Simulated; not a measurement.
# La3NAl, PBEsol: a self-consistent calculation at fixed positions

Program: an electronic-structure code (development build), plane waves with its own PAW datasets. The cell is a known structure type with other elements put in, at an estimated volume, with no exact symmetry. It was generated, and needn't be a real material.

## Input

Lengths are in Å, energies in eV and positions fractional. Keys for the starting density, mixing and convergence are left out.

```yaml
crystal:
  lattice:
    - [4.88191766, 0.02592539, -0.04416184]
    - [0.02592539, 4.97782417, -0.02745276]
    - [-0.04416184, -0.02745276, 4.82330179]
  atoms:
    - { symbol: La, position: [0.511382, 0.486483, 0.000304] }
    - { symbol: La, position: [0.994841, 0.50086, 0.491463] }
    - { symbol: La, position: [0.492712, 0.009349, 0.498519] }
    - { symbol: "N", position: [0.497935, 0.509867, 0.508276] }
    - { symbol: Al, position: [0.016418, 0.993527, 0.003474] }
kpoints:
  mp_grid: { grid: [4, 4, 4], shift: [0.5, 0.0, 0.0] }
magnetization:
  spin_polarized: false
scf:
  occupations: { method: methfessel_paxton, width: 0.1878 }
  lower_state_search: "off"
hamiltonian:
  pseudopotentials: { kind: paw }
  xc: pbesol
basis:
  ecutwfc: 420
```

## Result

- Free energy: -19390.5077 eV per cell, -3878.1015 eV per atom (its zero depends on the PAW datasets)
- Energy extrapolated to zero smearing: -19390.5085 eV per cell
- Valence electrons: 41
- k-points at the start of the run: 32
- Spin: not polarised

Electrons near each atom are the smooth valence density's integral over a sphere (radii in Å: La 1.40, N 1.02, Al 1.40). The spheres may overlap, only waves up to 11 Å⁻¹ are summed, and the values aren't ionic charges.

| Atom | Electrons |
|---|---|
| La 1 | 8.42 |
| La 2 | 8.40 |
| La 3 | 8.37 |
| N 4 | 4.93 |
| Al 5 | 1.94 |

Long-wave Fourier components of the smooth valence density, as its integral over the cell times exp(-iG·r), in electrons:

| h k l | d, Å | Re | Im |
|---|---|---|---|
| 0 1 0 | 4.977 | -10.0 | -0.67 |
| 1 0 0 | 4.881 | -9.93 | 0.18 |
| 0 0 1 | 4.822 | -9.84 | -0.28 |
| 1 1 0 | 3.503 | -0.28 | -0.26 |
| 0 1 -1 | 3.483 | -0.24 | -0.36 |
| 1 -1 0 | 3.467 | -0.30 | -1.32 |
| 1 0 -1 | 3.462 | -0.29 | 0.81 |
| 0 1 1 | 3.445 | -0.25 | -0.35 |
| 1 0 1 | 3.400 | -0.24 | -0.06 |
| 1 1 -1 | 2.863 | 8.02 | -0.15 |
| 1 -1 -1 | 2.822 | 7.70 | -0.72 |
| 1 -1 1 | 2.808 | 7.54 | 0.04 |
| 1 1 1 | 2.807 | 7.62 | 0.61 |
| 0 2 0 | 2.489 | 11.2 | -0.24 |

This state isn't known to be the ground state.
